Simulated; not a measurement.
# W3In3Mg3Sb2Br2F2, r2SCAN: a self-consistent calculation at fixed positions

Program: an electronic-structure code (development build), plane waves with its own PAW datasets. The cell is a stack of two films. It was generated, and needn't be a real material.

## Input

Lengths are in Å, energies in eV and positions fractional. Keys for the starting density, mixing and convergence are left out.

```yaml
crystal:
  lattice:
    - [4.183163, -0.032958, -0.06997]
    - [-0.056498, 7.093477, 0.146292]
    - [-0.176725, 0.215542, 10.262662]
  atoms:
    - { symbol: W, position: [0.320285, 0.904376, 0.52414] }
    - { symbol: W, position: [0.320006, 0.543676, 0.27785] }
    - { symbol: W, position: [0.287244, 0.908387, 0.044067] }
    - { symbol: In, position: [0.309932, 0.122374, 0.279282] }
    - { symbol: Mg, position: [0.80254, 0.2534, 0.163165] }
    - { symbol: Mg, position: [0.82035, 0.900848, 0.28984] }
    - { symbol: Mg, position: [0.818649, 0.230128, 0.420948] }
    - { symbol: In, position: [0.810294, 0.618487, 0.471741] }
    - { symbol: In, position: [0.801712, 0.608114, 0.105015] }
    - { symbol: Sb, position: [0.047165, 0.026556, 0.700751] }
    - { symbol: Sb, position: [0.566329, 0.607099, 0.892386] }
    - { symbol: Br, position: [0.088454, 0.457163, 0.688547] }
    - { symbol: Br, position: [0.593129, 0.168065, 0.893477] }
    - { symbol: F, position: [0.06094, 0.818969, 0.891771] }
    - { symbol: F, position: [0.581414, 0.812131, 0.700637] }
kpoints:
  mp_grid: { grid: [4, 3, 2], shift: [0.0, 0.0, 0.5] }
magnetization:
  spin_polarized: false
scf:
  occupations: { method: gaussian, width: 0.0644 }
  lower_state_search: "off"
hamiltonian:
  pseudopotentials: { kind: paw }
  xc: r2scan
basis:
  ecutwfc: 500
```

## Result

- Free energy: -73997.3501 eV per cell, -4933.1567 eV per atom (its zero depends on the PAW datasets)
- Energy extrapolated to zero smearing: -73997.3399 eV per cell
- Valence electrons: 169
- k-points at the start of the run: 12
- Spin: not polarised

Electrons near each atom are the smooth valence density's integral over a sphere (radii in Å: W 1.40, In 1.40, Mg 1.40, Sb 1.40, Br 1.40, F 0.96). The spheres may overlap, only waves up to 11 Å⁻¹ are summed, and the values aren't ionic charges.

| Atom | Electrons |
|---|---|
| W 1 | 12.37 |
| W 2 | 12.11 |
| W 3 | 12.27 |
| In 4 | 11.99 |
| Mg 5 | 9.22 |
| Mg 6 | 9.23 |
| Mg 7 | 9.07 |
| In 8 | 11.60 |
| In 9 | 11.99 |
| Sb 10 | 13.21 |
| Sb 11 | 13.11 |
| Br 12 | 6.11 |
| Br 13 | 6.12 |
| F 14 | 6.81 |
| F 15 | 6.74 |

Long-wave Fourier components of the smooth valence density, as its integral over the cell times exp(-iG·r), in electrons:

| h k l | d, Å | Re | Im |
|---|---|---|---|
| 0 0 1 | 10.252 | -0.56 | -15.2 |
| 0 1 0 | 7.088 | 13.1 | 22.7 |
| 0 1 1 | 5.946 | -20.3 | 14.7 |
| 0 1 -1 | 5.721 | 5.47 | -1.04 |
| 0 0 2 | 5.126 | -8.49 | 4.31 |
| 0 1 2 | 4.237 | -4.97 | 8.91 |
| 1 0 0 | 4.181 | 2.72 | 5.94 |
| 0 1 -2 | 4.075 | -4.84 | 22.7 |
| 1 0 -1 | 3.917 | -14.3 | 0.32 |
| 1 0 1 | 3.827 | -3.89 | 2.41 |
| 1 -1 0 | 3.625 | 4.98 | -14.0 |
| 1 1 0 | 3.578 | 9.93 | -27.8 |
| 0 2 0 | 3.544 | 9.47 | -14.4 |
| 1 -1 -1 | 3.473 | 5.86 | -17.4 |

This state isn't known to be the ground state.
